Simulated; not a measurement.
# Br2K2O2, PBE: a self-consistent calculation at fixed positions

Program: an electronic-structure code (development build), plane waves with its own PAW datasets. The cell is a known structure type with other elements put in, then strained and with its atoms displaced. It was generated, and needn't be a real material.

## Input

Lengths are in Å, energies in eV and positions fractional. Keys for the starting density, mixing and convergence are left out.

```yaml
crystal:
  lattice:
    - [4.099779, 0.04213, 0.002024]
    - [0.04213, 3.999859, 0.012208]
    - [0.004645, 0.028014, 9.291707]
  atoms:
    - { symbol: Br, position: [0.286486, 0.19845, 0.627666] }
    - { symbol: Br, position: [0.766037, 0.812163, 0.341371] }
    - { symbol: K, position: [0.271162, 0.221558, 0.219724] }
    - { symbol: K, position: [0.719074, 0.724632, 0.803193] }
    - { symbol: O, position: [0.826891, 0.266035, 0.996356] }
    - { symbol: O, position: [0.235501, 0.786892, 0.000375] }
kpoints:
  mp_grid: { grid: [5, 5, 2], shift: [0.5, 0.0, 0.5] }
magnetization:
  spin_polarized: false
scf:
  occupations: { method: fermi_dirac }
  lower_state_search: "off"
hamiltonian:
  pseudopotentials: { kind: paw }
  xc: pbe
basis:
  ecutwfc: 420
```

## Result

- Free energy: -9772.4309 eV per cell, -1628.7385 eV per atom (its zero depends on the PAW datasets)
- Energy extrapolated to zero smearing: -9772.2319 eV per cell
- Valence electrons: 44
- k-points at the start of the run: 25
- Spin: not polarised

Electrons near each atom are the smooth valence density's integral over a sphere (radii in Å: Br 1.40, K 1.40, O 0.95). The spheres may overlap, only waves up to 11 Å⁻¹ are summed, and the values aren't ionic charges.

| Atom | Electrons |
|---|---|
| Br 1 | 5.91 |
| Br 2 | 5.97 |
| K 3 | 7.91 |
| K 4 | 7.87 |
| O 5 | 5.18 |
| O 6 | 5.18 |

Long-wave Fourier components of the smooth valence density, as its integral over the cell times exp(-iG·r), in electrons:

| h k l | d, Å | Re | Im |
|---|---|---|---|
| 0 0 1 | 9.292 | 8.04 | -0.98 |
| 0 0 2 | 4.646 | -3.15 | 1.48 |
| 1 0 0 | 4.099 | 0.23 | -0.54 |
| 0 1 0 | 3.999 | 3.77 | -0.19 |
| 1 0 1 | 3.752 | -2.79 | -0.46 |
| 1 0 -1 | 3.749 | 8.03 | 2.06 |
| 0 1 1 | 3.682 | -6.60 | -0.98 |
| 0 1 -1 | 3.665 | 4.37 | 3.60 |
| 0 0 3 | 3.097 | 6.75 | 3.42 |
| 1 0 2 | 3.075 | -7.02 | -0.16 |
| 1 0 -2 | 3.072 | 14.6 | -1.51 |
| 0 1 2 | 3.040 | -10.2 | -1.17 |
| 0 1 -2 | 3.022 | 9.71 | 0.40 |
| 1 1 0 | 2.893 | -6.69 | -3.85 |

This state isn't known to be the ground state.
